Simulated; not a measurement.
# Tm5BrH3Ba2, PBE: a self-consistent calculation at fixed positions

Program: an electronic-structure code (development build), plane waves with its own PAW datasets. The cell is a stack of two films. It was generated, and needn't be a real material.

## Input

Lengths are in Å, energies in eV and positions fractional. Keys for the starting density, mixing and convergence are left out.

```yaml
crystal:
  lattice:
    - [4.067236, -0.005206, 0.012799]
    - [2.029109, 3.492549, 0.03936]
    - [0.068009, 0.202226, 21.415472]
  atoms:
    - { symbol: Tm, position: [0.164407, 0.802809, 0.047826] }
    - { symbol: Tm, position: [0.494717, 0.13718, 0.15029] }
    - { symbol: Tm, position: [0.833637, 0.471412, 0.249027] }
    - { symbol: Tm, position: [0.163894, 0.804266, 0.34788] }
    - { symbol: Tm, position: [0.48749, 0.144663, 0.449472] }
    - { symbol: Br, position: [0.863672, 0.225224, 0.919604] }
    - { symbol: H, position: [0.167666, 0.549266, 0.754566] }
    - { symbol: H, position: [0.475924, 0.899204, 0.616927] }
    - { symbol: H, position: [0.8715, 0.215279, 0.684977] }
    - { symbol: Ba, position: [0.17823, 0.53818, 0.593179] }
    - { symbol: Ba, position: [0.525081, 0.865256, 0.780385] }
kpoints:
  mp_grid: { grid: [5, 5, 1], shift: [0.0, 0.5, 0.0] }
magnetization:
  spin_polarized: false
scf:
  occupations: { method: fermi_dirac }
  lower_state_search: "off"
hamiltonian:
  pseudopotentials: { kind: paw }
  xc: pbe
basis:
  ecutwfc: 420
```

## Result

- Free energy: -79288.9429 eV per cell, -7208.0857 eV per atom (its zero depends on the PAW datasets)
- Energy extrapolated to zero smearing: -79288.0689 eV per cell
- Valence electrons: 145
- k-points at the start of the run: 13
- Spin: not polarised

Electrons near each atom are the smooth valence density's integral over a sphere (radii in Å: Tm 1.40, Br 1.40, H 0.66, Ba 1.40). The spheres may overlap, only waves up to 11 Å⁻¹ are summed, and the values aren't ionic charges.

| Atom | Electrons |
|---|---|
| Tm 1 | 20.82 |
| Tm 2 | 20.96 |
| Tm 3 | 20.98 |
| Tm 4 | 20.96 |
| Tm 5 | 20.88 |
| Br 6 | 6.05 |
| H 7 | 0.68 |
| H 8 | 0.67 |
| H 9 | 0.58 |
| Ba 10 | 7.42 |
| Ba 11 | 7.38 |

Long-wave Fourier components of the smooth valence density, as its integral over the cell times exp(-iG·r), in electrons:

| h k l | d, Å | Re | Im |
|---|---|---|---|
| 0 0 1 | 21.412 | -0.88 | -52.8 |
| 0 0 2 | 10.706 | -3.37 | -0.88 |
| 0 0 3 | 7.137 | -0.33 | -18.1 |
| 0 0 4 | 5.353 | -0.92 | -3.61 |
| 0 0 5 | 4.282 | 7.16 | -11.4 |
| 0 0 6 | 3.569 | -8.72 | 6.51 |
| 1 0 0 | 3.519 | -7.82 | -17.3 |
| 1 1 0 | 3.511 | 3.28 | 15.3 |
| 0 1 0 | 3.495 | 15.3 | 3.43 |
| 1 0 -1 | 3.475 | 11.5 | 1.95 |
| 1 1 1 | 3.473 | 16.5 | -10.5 |
| 1 0 1 | 3.471 | 7.71 | 0.32 |
| 0 1 1 | 3.459 | 0.64 | 6.52 |
| 1 1 -1 | 3.457 | 10.3 | -6.18 |

This state isn't known to be the ground state.
